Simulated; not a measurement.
# S2TlIr2, a composed functional: a self-consistent calculation at fixed positions

Program: an electronic-structure code (development build), plane waves with its own PAW datasets. The cell is a known structure type with other elements put in, at an estimated volume. It was generated, and needn't be a real material.

## Input

Lengths are in Å, energies in eV and positions fractional. Keys for the starting density, mixing and convergence are left out.

```yaml
crystal:
  lattice:
    - [0.0, 3.90848085, 0.0]
    - [3.90848085, 0.0, 0.0]
    - [1.95424043, 1.95424043, -6.74182811]
  atoms:
    - { symbol: S, position: [0.36, 0.36, 0.28] }
    - { symbol: S, position: [0.64, 0.64, 0.72] }
    - { symbol: Tl, position: [0.0, 0.0, 0.0] }
    - { symbol: Ir, position: [0.75, 0.25, 0.5] }
    - { symbol: Ir, position: [0.25, 0.75, 0.5] }
kpoints:
  mp_grid: { grid: [5, 5, 3], shift: [0.0, 0.0, 0.0] }
magnetization:
  spin_polarized: false
scf:
  occupations: { method: fermi_dirac }
  lower_state_search: "off"
hamiltonian:
  pseudopotentials: { kind: paw }
  xc: { exchange: { b88: 0.33, rpbe: 0.67 }, correlation: lyp }
basis:
  ecutwfc: 420
```

## Result

- Free energy: -37152.5450 eV per cell, -7430.5090 eV per atom (its zero depends on the PAW datasets)
- Energy extrapolated to zero smearing: -37152.4739 eV per cell
- Valence electrons: 59
- k-points at the start of the run: 24
- Spin: not polarised

Electrons near each atom are the smooth valence density's integral over a sphere (radii in Å: S 1.32, Tl 1.40, Ir 1.40). The spheres may overlap, only waves up to 11 Å⁻¹ are summed, and the values aren't ionic charges.

| Atom | Electrons |
|---|---|
| S 1 | 5.47 |
| S 2 | 5.47 |
| Tl 3 | 11.16 |
| Ir 4 | 16.07 |
| Ir 5 | 16.07 |

Long-wave Fourier components of the smooth valence density, as its integral over the cell times exp(-iG·r), in electrons:

| h k l | d, Å | Re | Im |
|---|---|---|---|
| 0 0 1 | 6.742 | -21.0 | 0.00 |
| 0 1 0 | 3.754 | 3.96 | 0.00 |
| 0 1 1 | 3.754 | 3.96 | 0.00 |
| 1 0 0 | 3.754 | 3.96 | 0.00 |
| 1 0 1 | 3.754 | 3.96 | 0.00 |
| 0 0 2 | 3.371 | 24.0 | 0.00 |
| 0 1 2 | 2.949 | 11.1 | 0.00 |
| 0 1 -1 | 2.949 | 11.1 | 0.00 |
| 1 0 2 | 2.949 | 11.1 | 0.00 |
| 1 0 -1 | 2.949 | 11.1 | 0.00 |
| 1 1 1 | 2.764 | -7.52 | 0.00 |
| 1 -1 0 | 2.764 | -7.52 | 0.00 |
| 1 1 0 | 2.557 | 21.7 | 0.00 |
| 1 1 2 | 2.557 | 21.7 | 0.00 |

This state isn't known to be the ground state.
